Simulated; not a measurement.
# La2Ir2AlC, a composed functional: a self-consistent calculation at fixed positions

Program: an electronic-structure code (development build), plane waves with its own PAW datasets. The cell is a known structure type with other elements put in, at an estimated volume. It was generated, and needn't be a real material.

## Input

Lengths are in Å, energies in eV and positions fractional. Keys for the starting density, mixing and convergence are left out.

```yaml
crystal:
  lattice:
    - [-2.120276, 3.099309, 4.606827]
    - [4.240551, 0.0, 0.0]
    - [2.120276, 3.099309, -4.606827]
  atoms:
    - { symbol: La, position: [0.18923, 0.68923, 0.81077] }
    - { symbol: La, position: [0.81077, 0.31077, 0.18923] }
    - { symbol: Ir, position: [0.29332, 0.0, 0.29332] }
    - { symbol: Ir, position: [0.70668, 0.0, 0.70668] }
    - { symbol: Al, position: [0.5, 0.5, 0.5] }
    - { symbol: C, position: [0.0, 0.0, 0.0] }
kpoints:
  mp_grid: { grid: [4, 5, 4], shift: [0.0, 0.0, 0.0] }
magnetization:
  spin_polarized: false
scf:
  occupations: { method: cold, width: 0.1501 }
  lower_state_search: "off"
hamiltonian:
  pseudopotentials: { kind: paw }
  xc: { exchange: r2scan, correlation: pbe }
basis:
  ecutwfc: 500
```

## Result

- Free energy: -37217.4584 eV per cell, -6202.9097 eV per atom (its zero depends on the PAW datasets)
- Energy extrapolated to zero smearing: -37217.4588 eV per cell
- Valence electrons: 63
- k-points at the start of the run: 27
- Spin: not polarised

Electrons near each atom are the smooth valence density's integral over a sphere (radii in Å: La 1.40, Ir 1.40, Al 1.40, C 1.06). The spheres may overlap, only waves up to 11 Å⁻¹ are summed, and the values aren't ionic charges.

| Atom | Electrons |
|---|---|
| La 1 | 8.22 |
| La 2 | 8.22 |
| Ir 3 | 16.57 |
| Ir 4 | 16.57 |
| Al 5 | 2.58 |
| C 6 | 4.32 |

Long-wave Fourier components of the smooth valence density, as its integral over the cell times exp(-iG·r), in electrons:

| h k l | d, Å | Re | Im |
|---|---|---|---|
| 0 0 1 | 5.143 | -0.48 | 0.00 |
| 1 0 0 | 5.143 | -0.48 | 0.00 |
| 1 0 -1 | 4.607 | 22.0 | 0.00 |
| 1 -1 -1 | 3.852 | 21.9 | 0.00 |
| 0 1 0 | 3.852 | 21.9 | 0.00 |
| 0 1 1 | 3.500 | -12.7 | 0.00 |
| 1 -1 0 | 3.500 | -12.7 | 0.00 |
| 1 0 1 | 3.099 | -6.33 | 0.00 |
| 0 1 -1 | 2.787 | 2.70 | 0.00 |
| 1 1 0 | 2.787 | 2.70 | 0.00 |
| 1 -1 -2 | 2.787 | 2.70 | 0.00 |
| 2 -1 -1 | 2.787 | 2.70 | 0.00 |
| 1 0 -2 | 2.752 | -9.23 | 0.00 |
| 2 0 -1 | 2.752 | -9.23 | 0.00 |

This state isn't known to be the ground state.
